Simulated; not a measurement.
# Sr2H2I2, a composed functional: a self-consistent calculation at fixed positions

Program: an electronic-structure code (development build), plane waves with its own PAW datasets. The cell is a known structure type with other elements put in, at an estimated volume. It was generated, and needn't be a real material.

## Input

Lengths are in Å, energies in eV and positions fractional. Keys for the starting density, mixing and convergence are left out.

```yaml
crystal:
  lattice:
    - [4.165545, 0.0, 0.0]
    - [0.0, 4.165545, 0.0]
    - [0.0, 0.0, 9.148646]
  atoms:
    - { symbol: Sr, position: [0.0, 0.5, 0.16] }
    - { symbol: Sr, position: [0.5, 0.0, 0.84] }
    - { symbol: H, position: [0.0, 0.0, 0.0] }
    - { symbol: H, position: [0.5, 0.5, 0.0] }
    - { symbol: I, position: [0.0, 0.5, 0.675] }
    - { symbol: I, position: [0.5, 0.0, 0.325] }
kpoints:
  mp_grid: { grid: [4, 4, 2], shift: [0.5, 0.5, 0.5] }
magnetization:
  spin_polarized: false
scf:
  occupations: { method: gaussian, width: 0.0111 }
  lower_state_search: "off"
hamiltonian:
  pseudopotentials: { kind: paw }
  xc: { exchange: r2scan, correlation: pbesol }
basis:
  ecutwfc: 500
```

## Result

- Free energy: -22240.2331 eV per cell, -3706.7055 eV per atom (its zero depends on the PAW datasets)
- Energy extrapolated to zero smearing: -22240.2331 eV per cell
- Valence electrons: 56
- k-points at the start of the run: 3
- Spin: not polarised

Electrons near each atom are the smooth valence density's integral over a sphere (radii in Å: Sr 1.40, H 0.66, I 1.40). The spheres may overlap, only waves up to 11 Å⁻¹ are summed, and the values aren't ionic charges.

| Atom | Electrons |
|---|---|
| Sr 1 | 8.00 |
| Sr 2 | 8.00 |
| H 3 | 0.66 |
| H 4 | 0.66 |
| I 5 | 15.19 |
| I 6 | 15.19 |

Long-wave Fourier components of the smooth valence density, as its integral over the cell times exp(-iG·r), in electrons:

| h k l | d, Å | Re | Im |
|---|---|---|---|
| 0 0 1 | 9.149 | -2.91 | 0.00 |
| 0 0 2 | 4.574 | -19.4 | 0.00 |
| 0 1 1 | 3.791 | 0.00 | -11.8 |
| 0 1 -1 | 3.791 | 0.00 | 11.8 |
| 1 0 1 | 3.791 | 0.00 | 11.8 |
| 1 0 -1 | 3.791 | 0.00 | -11.8 |
| 0 1 2 | 3.080 | 0.00 | 25.4 |
| 0 1 -2 | 3.080 | 0.00 | -25.4 |
| 1 0 2 | 3.080 | 0.00 | -25.4 |
| 1 0 -2 | 3.080 | 0.00 | 25.4 |
| 0 0 3 | 3.050 | 12.5 | 0.00 |
| 1 1 0 | 2.946 | -27.3 | 0.00 |
| 1 -1 0 | 2.946 | -27.3 | 0.00 |
| 1 1 1 | 2.804 | 5.61 | 0.00 |

This state isn't known to be the ground state.
